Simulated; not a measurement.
# Co2Nb2O8Sb, a composed functional: a self-consistent calculation at fixed positions

Program: an electronic-structure code (development build), plane waves with its own PAW datasets. The cell is a crystal's, with a point defect. It was generated, and needn't be a real material.

## Input

Lengths are in Å, energies in eV and positions fractional. Keys for the starting density, mixing and convergence are left out.

```yaml
crystal:
  lattice:
    - [-0.03414, 4.126212, -0.00335]
    - [6.523282, -2.118331, -0.001845]
    - [2.116048, -0.012384, -6.950068]
  atoms:
    - { symbol: Co, position: [0.204466, 0.393556, 0.210126], spin: 3.0 }
    - { symbol: Co, position: [0.767043, 0.593816, 0.811965], spin: -3.0 }
    - { symbol: Nb, position: [0.14537, 0.218294, 0.774942], spin: 1.0 }
    - { symbol: Nb, position: [0.886093, 0.794723, 0.24498], spin: -1.0 }
    - { symbol: O, position: [0.266207, 0.53085, 0.850536] }
    - { symbol: O, position: [0.762753, 0.496709, 0.146547] }
    - { symbol: O, position: [0.352927, 0.741122, 0.185633] }
    - { symbol: O, position: [0.648107, 0.286453, 0.802397] }
    - { symbol: O, position: [0.07857, 0.119651, 0.135422] }
    - { symbol: O, position: [0.938892, 0.869689, 0.859539] }
    - { symbol: O, position: [0.121877, 0.281747, 0.487511] }
    - { symbol: O, position: [0.843922, 0.72121, 0.515685] }
    - { symbol: Sb, position: [0.6143, 0.096839, 0.396682] }
kpoints:
  mp_grid: { grid: [5, 3, 3], shift: [0.5, 0.0, 0.5] }
magnetization:
  spin_polarized: true
scf:
  occupations: { method: fermi_dirac }
hamiltonian:
  pseudopotentials: { kind: paw }
  xc: { exchange: r2scan, correlation: pbesol }
total_charge: 1
basis:
  ecutwfc: 500
```

## Result

- Free energy: -30488.3605 eV per cell, -2345.2585 eV per atom (its zero depends on the PAW datasets)
- Energy extrapolated to zero smearing: -30488.3045 eV per cell
- Valence electrons: 122
- k-points at the start of the run: 23
- Spin: collinear
- Total spin moment of the cell: about -1.1 μB

Electrons near each atom are the smooth valence density's integral over a sphere (radii in Å: Co 1.39, Nb 1.40, O 0.95, Sb 1.40). The spheres may overlap, only waves up to 11 Å⁻¹ are summed, and the values aren't ionic charges. The spin moments are the program's own, from other spheres that don't overlap.

| Atom | Electrons | Spin moment, μB |
|---|---|---|
| Co 1 | 16.38 | 2.53 |
| Co 2 | 16.40 | -2.79 |
| Nb 3 | 10.98 | -0.02 |
| Nb 4 | 11.27 | -0.02 |
| O 5 | 5.59 | -0.22 |
| O 6 | 5.58 | 0.12 |
| O 7 | 5.62 | 0.03 |
| O 8 | 5.69 | -0.07 |
| O 9 | 5.66 | -0.01 |
| O 10 | 5.57 | -0.10 |
| O 11 | 5.69 | 0.03 |
| O 12 | 5.65 | -0.06 |
| Sb 13 | 12.62 | -0.10 |

Long-wave Fourier components of the smooth valence density, as its integral over the cell times exp(-iG·r), in electrons:

| h k l | d, Å | Re | Im |
|---|---|---|---|
| 0 0 1 | 6.949 | 8.62 | -8.22 |
| 0 1 0 | 6.223 | -16.5 | -6.86 |
| 0 1 1 | 5.501 | -14.5 | -1.72 |
| 0 1 -1 | 4.081 | -12.9 | 12.6 |
| 1 -1 0 | 3.936 | 23.2 | 0.26 |
| 1 0 0 | 3.897 | 18.1 | 6.32 |
| 1 -1 -1 | 3.566 | -8.54 | -10.7 |
| 1 0 1 | 3.542 | -7.47 | -4.89 |
| 0 1 2 | 3.499 | 15.6 | 4.95 |
| 0 0 2 | 3.474 | -35.0 | 13.4 |
| 1 -1 1 | 3.299 | 26.4 | 4.29 |
| 1 0 -1 | 3.272 | 18.1 | -5.34 |
| 0 2 1 | 3.210 | 26.2 | 3.38 |
| 0 2 0 | 3.111 | -9.53 | -6.43 |

This state isn't known to be the ground state.
